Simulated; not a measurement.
# Rb4S4Mn2, a composed functional: a self-consistent calculation at fixed positions

Program: an electronic-structure code (development build), plane waves with its own PAW datasets. The cell is a known structure type with other elements put in, then strained and with its atoms displaced. It was generated, and needn't be a real material.

## Input

Lengths are in Å, energies in eV and positions fractional. Keys for the starting density, mixing and convergence are left out.

```yaml
crystal:
  lattice:
    - [-0.070184, 0.012613, 6.521807]
    - [7.259658, 0.037031, -0.07849]
    - [3.699451, 6.746142, -3.286995]
  atoms:
    - { symbol: Rb, position: [0.142286, 0.185394, 0.298411] }
    - { symbol: Rb, position: [0.847364, 0.810527, 0.701081] }
    - { symbol: Rb, position: [0.355853, 0.490231, 0.703892] }
    - { symbol: Rb, position: [0.66195, 0.540582, 0.284828] }
    - { symbol: S, position: [0.885951, 0.312835, 0.787909] }
    - { symbol: S, position: [0.109248, 0.714308, 0.189968] }
    - { symbol: S, position: [0.600467, 0.078798, 0.189724] }
    - { symbol: S, position: [0.412154, 0.915747, 0.797929] }
    - { symbol: Mn, position: [0.246119, 0.003694, 0.998358] }
    - { symbol: Mn, position: [0.767271, 0.983229, 0.991489] }
kpoints:
  mp_grid: { grid: [3, 3, 3], shift: [0.0, 0.5, 0.5] }
magnetization:
  spin_polarized: false
scf:
  occupations: { method: fermi_dirac, width: 0.0516 }
  lower_state_search: "off"
hamiltonian:
  pseudopotentials: { kind: paw }
  xc: { exchange: rpw86, correlation: none }
basis:
  ecutwfc: 420
```

## Result

- Free energy: -24405.3938 eV per cell, -2440.5394 eV per atom (its zero depends on the PAW datasets)
- Energy extrapolated to zero smearing: -24405.3118 eV per cell
- Valence electrons: 90
- k-points at the start of the run: 14
- Spin: not polarised

Electrons near each atom are the smooth valence density's integral over a sphere (radii in Å: Rb 1.40, S 1.32, Mn 1.40). The spheres may overlap, only waves up to 11 Å⁻¹ are summed, and the values aren't ionic charges.

| Atom | Electrons |
|---|---|
| Rb 1 | 7.43 |
| Rb 2 | 7.44 |
| Rb 3 | 7.43 |
| Rb 4 | 7.44 |
| S 5 | 5.22 |
| S 6 | 5.29 |
| S 7 | 5.24 |
| S 8 | 5.26 |
| Mn 9 | 14.14 |
| Mn 10 | 14.17 |

Long-wave Fourier components of the smooth valence density, as its integral over the cell times exp(-iG·r), in electrons:

| h k l | d, Å | Re | Im |
|---|---|---|---|
| 0 0 1 | 6.734 | 26.0 | 1.14 |
| 0 1 1 | 6.417 | 25.1 | 1.15 |
| 0 1 0 | 6.362 | 24.3 | 2.95 |
| 1 0 0 | 5.878 | 1.52 | 1.14 |
| 1 0 -1 | 5.860 | 1.90 | 1.03 |
| 1 -1 -1 | 4.904 | 2.36 | -0.06 |
| 1 1 0 | 4.799 | -1.54 | -1.31 |
| 1 -1 -2 | 3.971 | -0.26 | -1.48 |
| 1 -1 0 | 3.957 | 7.12 | 0.05 |
| 1 1 1 | 3.926 | -5.38 | 0.99 |
| 1 1 -1 | 3.890 | 5.92 | 0.16 |
| 0 1 2 | 3.836 | 32.3 | 1.85 |
| 0 1 -1 | 3.800 | 30.6 | 1.26 |
| 1 0 1 | 3.705 | 0.08 | -0.77 |

This state isn't known to be the ground state.
